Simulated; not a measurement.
# Ni2Hg2, r2SCAN with spin-orbit coupling: a self-consistent calculation at fixed positions

Program: an electronic-structure code (development build), plane waves with its own PAW datasets. The cell is strained, with displaced atoms. It was generated, and needn't be a real material.

## Input

Lengths are in Å, energies in eV and positions fractional. Keys for the starting density, mixing and convergence are left out.

```yaml
crystal:
  lattice:
    - [4.272971, -0.000524, -0.001172]
    - [-0.000524, 4.272554, -0.001758]
    - [-0.000872, -0.001308, 3.181948]
  atoms:
    - { symbol: Ni, position: [0.987061, 0.481838, 0.517355], spin: 2, spin_axis: [-0.00027, -0.00041, 1.0] }
    - { symbol: Ni, position: [0.527246, 0.019061, 0.502964], spin: 2, spin_axis: [-0.00027, -0.00041, 1.0] }
    - { symbol: Hg, position: [0.031723, 0.009484, 7.2e-05] }
    - { symbol: Hg, position: [0.457698, 0.547294, 0.101575] }
kpoints:
  mp_grid: { grid: [4, 4, 6], shift: [0.5, 0.5, 0.5] }
magnetization:
  noncollinear: true
  spin_orbit: true
scf:
  occupations: { method: fermi_dirac }
hamiltonian:
  pseudopotentials: { kind: paw_fr }
  xc: r2scan
basis:
  ecutwfc: 500
```

## Result

- Free energy: -39292.0817 eV per cell, -9823.0204 eV per atom (its zero depends on the PAW datasets)
- Energy extrapolated to zero smearing: -39292.0404 eV per cell
- Valence electrons: 76
- k-points at the start of the run: 96
- Spin: spinor wavefunctions, with every site's spin moment under 0.01 μB

Electrons near each atom are the smooth valence density's integral over a sphere (radii in Å: Ni 1.38, Hg 1.40). The spheres may overlap, only waves up to 11 Å⁻¹ are summed, and the values aren't ionic charges.

| Atom | Electrons |
|---|---|
| Ni 1 | 17.76 |
| Ni 2 | 17.76 |
| Hg 3 | 18.93 |
| Hg 4 | 18.94 |

Long-wave Fourier components of the smooth valence density, as its integral over the cell times exp(-iG·r), in electrons:

| h k l | d, Å | Re | Im |
|---|---|---|---|
| 1 0 0 | 4.273 | 0.42 | -3.27 |
| 0 1 0 | 4.273 | 0.65 | 0.00 |
| 0 0 1 | 3.182 | -4.41 | -6.05 |
| 1 -1 0 | 3.022 | -4.33 | 6.14 |
| 1 1 0 | 3.021 | -1.88 | -2.35 |
| 0 1 -1 | 2.553 | 0.35 | -0.19 |
| 1 0 -1 | 2.553 | 3.95 | -14.8 |
| 1 0 1 | 2.551 | 0.30 | -0.21 |
| 0 1 1 | 2.551 | 4.45 | 9.77 |
| 1 1 -1 | 2.192 | 37.5 | 3.13 |
| 1 -1 1 | 2.191 | 40.0 | -4.29 |
| 1 -1 -1 | 2.191 | 34.5 | 7.48 |
| 1 1 1 | 2.190 | 37.5 | -10.2 |
| 2 0 0 | 2.136 | 36.6 | -0.92 |

This state isn't known to be the ground state.
